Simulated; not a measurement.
# SrF6Hg, r2SCAN with spin-orbit coupling: a self-consistent calculation at fixed positions

Program: an electronic-structure code (development build), plane waves with its own PAW datasets. The cell is a known structure type with other elements put in, then strained and with its atoms displaced. It was generated, and needn't be a real material.

## Input

Lengths are in Å, energies in eV and positions fractional. Keys for the starting density, mixing and convergence are left out.

```yaml
crystal:
  lattice:
    - [3.770638, 2.090033, 2.453171]
    - [-3.800217, 2.185353, 2.413967]
    - [0.06776, -4.300159, 2.455598]
  atoms:
    - { symbol: Sr, position: [0.501652, 0.512755, 0.533943] }
    - { symbol: F, position: [0.256119, 0.892414, 0.25192] }
    - { symbol: F, position: [0.261428, 0.244454, 0.890024] }
    - { symbol: F, position: [0.923046, 0.26299, 0.271998] }
    - { symbol: F, position: [0.753908, 0.107691, 0.739065] }
    - { symbol: F, position: [0.096753, 0.728343, 0.746792] }
    - { symbol: F, position: [0.738615, 0.732136, 0.079096] }
    - { symbol: Hg, position: [0.9811, 0.014427, 0.993297] }
kpoints:
  mp_grid: { grid: [4, 4, 4], shift: [0.5, 0.0, 0.5] }
magnetization:
  noncollinear: true
  spin_orbit: true
scf:
  occupations: { method: fermi_dirac }
hamiltonian:
  pseudopotentials: { kind: paw_fr }
  xc: r2scan
basis:
  ecutwfc: 500
```

## Result

- Free energy: -22207.5269 eV per cell, -2775.9409 eV per atom (its zero depends on the PAW datasets)
- Energy extrapolated to zero smearing: -22207.4158 eV per cell
- Valence electrons: 72
- k-points at the start of the run: 32
- Spin: spinor wavefunctions, with every site's spin moment under 0.01 μB

Electrons near each atom are the smooth valence density's integral over a sphere (radii in Å: Sr 1.40, F 0.96, Hg 1.40). The spheres may overlap, only waves up to 11 Å⁻¹ are summed, and the values aren't ionic charges.

| Atom | Electrons |
|---|---|
| Sr 1 | 7.83 |
| F 2 | 6.72 |
| F 3 | 6.82 |
| F 4 | 6.85 |
| F 5 | 6.89 |
| F 6 | 6.76 |
| F 7 | 6.81 |
| Hg 8 | 20.50 |

Long-wave Fourier components of the smooth valence density, as its integral over the cell times exp(-iG·r), in electrons:

| h k l | d, Å | Re | Im |
|---|---|---|---|
| 0 1 0 | 4.872 | 17.4 | -0.90 |
| 1 0 0 | 4.854 | 19.1 | 1.19 |
| 0 0 1 | 4.850 | 18.5 | 3.19 |
| 1 -1 0 | 3.784 | 16.7 | 3.32 |
| 0 1 -1 | 3.774 | 16.7 | 0.37 |
| 1 0 -1 | 3.693 | 17.1 | 2.24 |
| 1 0 1 | 3.218 | 16.9 | 0.94 |
| 0 1 1 | 3.177 | 18.9 | -0.51 |
| 1 1 0 | 3.173 | 18.3 | -1.31 |
| 1 -1 1 | 3.022 | 17.5 | 2.66 |
| 1 -1 -1 | 2.947 | 16.8 | -1.02 |
| 1 1 -1 | 2.939 | 17.0 | -0.78 |
| 1 1 1 | 2.441 | -18.5 | 1.20 |
| 0 2 0 | 2.436 | -3.34 | -4.33 |

A later search on this cell and these settings reached a state 47 meV per atom lower, so the state above isn't the ground state.
